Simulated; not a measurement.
# Bi4Cu4Au2Sn2, r2SCAN: a self-consistent calculation at fixed positions

Program: an electronic-structure code (development build), plane waves with its own PAW datasets. The cell is a stack of two films. It was generated, and needn't be a real material.

## Input

Lengths are in Å, energies in eV and positions fractional. Keys for the starting density, mixing and convergence are left out.

```yaml
crystal:
  lattice:
    - [4.144755, -0.16861, 0.067804]
    - [1.926355, 3.618302, 0.031467]
    - [0.311115, -0.012899, 20.066398]
  atoms:
    - { symbol: Bi, position: [0.719641, 0.357454, 0.120826] }
    - { symbol: Bi, position: [0.997321, 0.777958, 0.288566] }
    - { symbol: Bi, position: [0.305279, 0.162768, 0.466857] }
    - { symbol: Bi, position: [0.653034, 0.445531, 0.612777] }
    - { symbol: Cu, position: [0.000447, 0.721893, 0.030143] }
    - { symbol: Cu, position: [0.383429, 0.057447, 0.208717] }
    - { symbol: Cu, position: [0.694144, 0.417596, 0.375666] }
    - { symbol: Cu, position: [0.080234, 0.704541, 0.535218] }
    - { symbol: Au, position: [0.035382, 0.456311, 0.707487] }
    - { symbol: Au, position: [0.063764, 0.462535, 0.863236] }
    - { symbol: Sn, position: [0.384304, 0.820041, 0.791498] }
    - { symbol: Sn, position: [0.806608, 0.077396, 0.931288] }
kpoints:
  mp_grid: { grid: [5, 5, 1], shift: [0.0, 0.0, 0.0] }
magnetization:
  spin_polarized: false
scf:
  occupations: { method: fermi_dirac, width: 0.0529 }
  lower_state_search: "off"
hamiltonian:
  pseudopotentials: { kind: paw }
  xc: r2scan
basis:
  ecutwfc: 500
```

## Result

- Free energy: -114568.8269 eV per cell, -9547.4022 eV per atom (its zero depends on the PAW datasets)
- Energy extrapolated to zero smearing: -114568.8087 eV per cell
- Valence electrons: 202
- k-points at the start of the run: 13
- Spin: not polarised

Electrons near each atom are the smooth valence density's integral over a sphere (radii in Å: Bi 1.40, Cu 1.40, Au 1.40, Sn 1.40). The spheres may overlap, only waves up to 11 Å⁻¹ are summed, and the values aren't ionic charges.

| Atom | Electrons |
|---|---|
| Bi 1 | 12.70 |
| Bi 2 | 12.73 |
| Bi 3 | 12.84 |
| Bi 4 | 12.85 |
| Cu 5 | 18.30 |
| Cu 6 | 18.26 |
| Cu 7 | 18.18 |
| Cu 8 | 18.54 |
| Au 9 | 17.91 |
| Au 10 | 18.01 |
| Sn 11 | 12.18 |
| Sn 12 | 12.28 |

Long-wave Fourier components of the smooth valence density, as its integral over the cell times exp(-iG·r), in electrons:

| h k l | d, Å | Re | Im |
|---|---|---|---|
| 0 0 1 | 20.059 | -3.52 | 2.56 |
| 0 0 2 | 10.029 | 0.15 | 4.20 |
| 0 0 3 | 6.686 | -10.0 | 4.89 |
| 0 0 4 | 5.015 | 3.03 | -4.98 |
| 0 0 5 | 4.012 | 0.41 | -0.82 |
| 1 0 0 | 3.737 | 33.9 | -0.73 |
| 0 1 0 | 3.694 | -28.4 | 5.13 |
| 1 0 1 | 3.692 | 23.3 | 28.9 |
| 1 0 -1 | 3.655 | 1.58 | -13.7 |
| 0 1 1 | 3.633 | 8.48 | -20.2 |
| 0 1 -1 | 3.632 | 23.1 | 29.0 |
| 1 0 2 | 3.535 | 17.0 | 13.4 |
| 1 1 0 | 3.490 | -10.8 | 11.2 |
| 1 0 -2 | 3.469 | 23.1 | 6.83 |

This state isn't known to be the ground state.
